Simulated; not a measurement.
# V3Y3Mg3, r2SCAN: a self-consistent calculation at fixed positions

Program: an electronic-structure code (development build), plane waves with its own PAW datasets. The cell is a known structure type with other elements put in, then strained and with its atoms displaced. It was generated, and needn't be a real material.

## Input

Lengths are in Å, energies in eV and positions fractional. Keys for the starting density, mixing and convergence are left out.

```yaml
crystal:
  lattice:
    - [7.311646, -0.072776, -0.006595]
    - [-3.718849, 6.509684, -0.203222]
    - [-0.003615, -0.130703, 4.051763]
  atoms:
    - { symbol: V, position: [0.029031, 0.998042, 0.991096] }
    - { symbol: "Y", position: [0.394912, 0.00802, 0.993936] }
    - { symbol: "Y", position: [0.597932, 0.58139, 0.003902] }
    - { symbol: "Y", position: [0.002135, 0.431211, 0.016923] }
    - { symbol: Mg, position: [0.771867, 0.009804, 0.508503] }
    - { symbol: Mg, position: [0.239469, 0.238255, 0.494761] }
    - { symbol: Mg, position: [0.010188, 0.772719, 0.526223] }
    - { symbol: V, position: [0.693241, 0.332448, 0.483115] }
    - { symbol: V, position: [0.324897, 0.670548, 0.530281] }
kpoints:
  mp_grid: { grid: [3, 3, 5], shift: [0.5, 0.0, 0.5] }
magnetization:
  spin_polarized: false
scf:
  occupations: { method: fermi_dirac }
  lower_state_search: "off"
hamiltonian:
  pseudopotentials: { kind: paw }
  xc: r2scan
basis:
  ecutwfc: 500
```

## Result

- Free energy: -26102.8866 eV per cell, -2900.3207 eV per atom (its zero depends on the PAW datasets)
- Energy extrapolated to zero smearing: -26102.6089 eV per cell
- Valence electrons: 102
- k-points at the start of the run: 23
- Spin: not polarised

Electrons near each atom are the smooth valence density's integral over a sphere (radii in Å: V 1.40, Y 1.40, Mg 1.40). The spheres may overlap, only waves up to 11 Å⁻¹ are summed, and the values aren't ionic charges.

| Atom | Electrons |
|---|---|
| V 1 | 12.19 |
| Y 2 | 9.03 |
| Y 3 | 8.88 |
| Y 4 | 9.01 |
| Mg 5 | 9.09 |
| Mg 6 | 9.19 |
| Mg 7 | 9.31 |
| V 8 | 12.02 |
| V 9 | 11.94 |

Long-wave Fourier components of the smooth valence density, as its integral over the cell times exp(-iG·r), in electrons:

| h k l | d, Å | Re | Im |
|---|---|---|---|
| 0 1 0 | 6.462 | 4.23 | -0.20 |
| 1 -1 0 | 6.418 | 1.78 | -4.66 |
| 1 0 0 | 6.310 | 7.53 | -2.69 |
| 0 0 1 | 4.045 | -12.7 | 2.24 |
| 1 -2 0 | 3.744 | 14.9 | -0.96 |
| 1 1 0 | 3.680 | 15.2 | -0.86 |
| 2 -1 0 | 3.655 | 10.7 | -5.94 |
| 0 1 -1 | 3.532 | 8.15 | -0.84 |
| 1 -1 1 | 3.469 | 6.24 | -3.93 |
| 1 0 -1 | 3.459 | 1.25 | -2.60 |
| 1 -1 -1 | 3.378 | 7.72 | -4.43 |
| 1 0 1 | 3.355 | 5.51 | -1.26 |
| 0 1 1 | 3.334 | -0.05 | 2.53 |
| 0 2 0 | 3.231 | 4.91 | -0.59 |

This state isn't known to be the ground state.
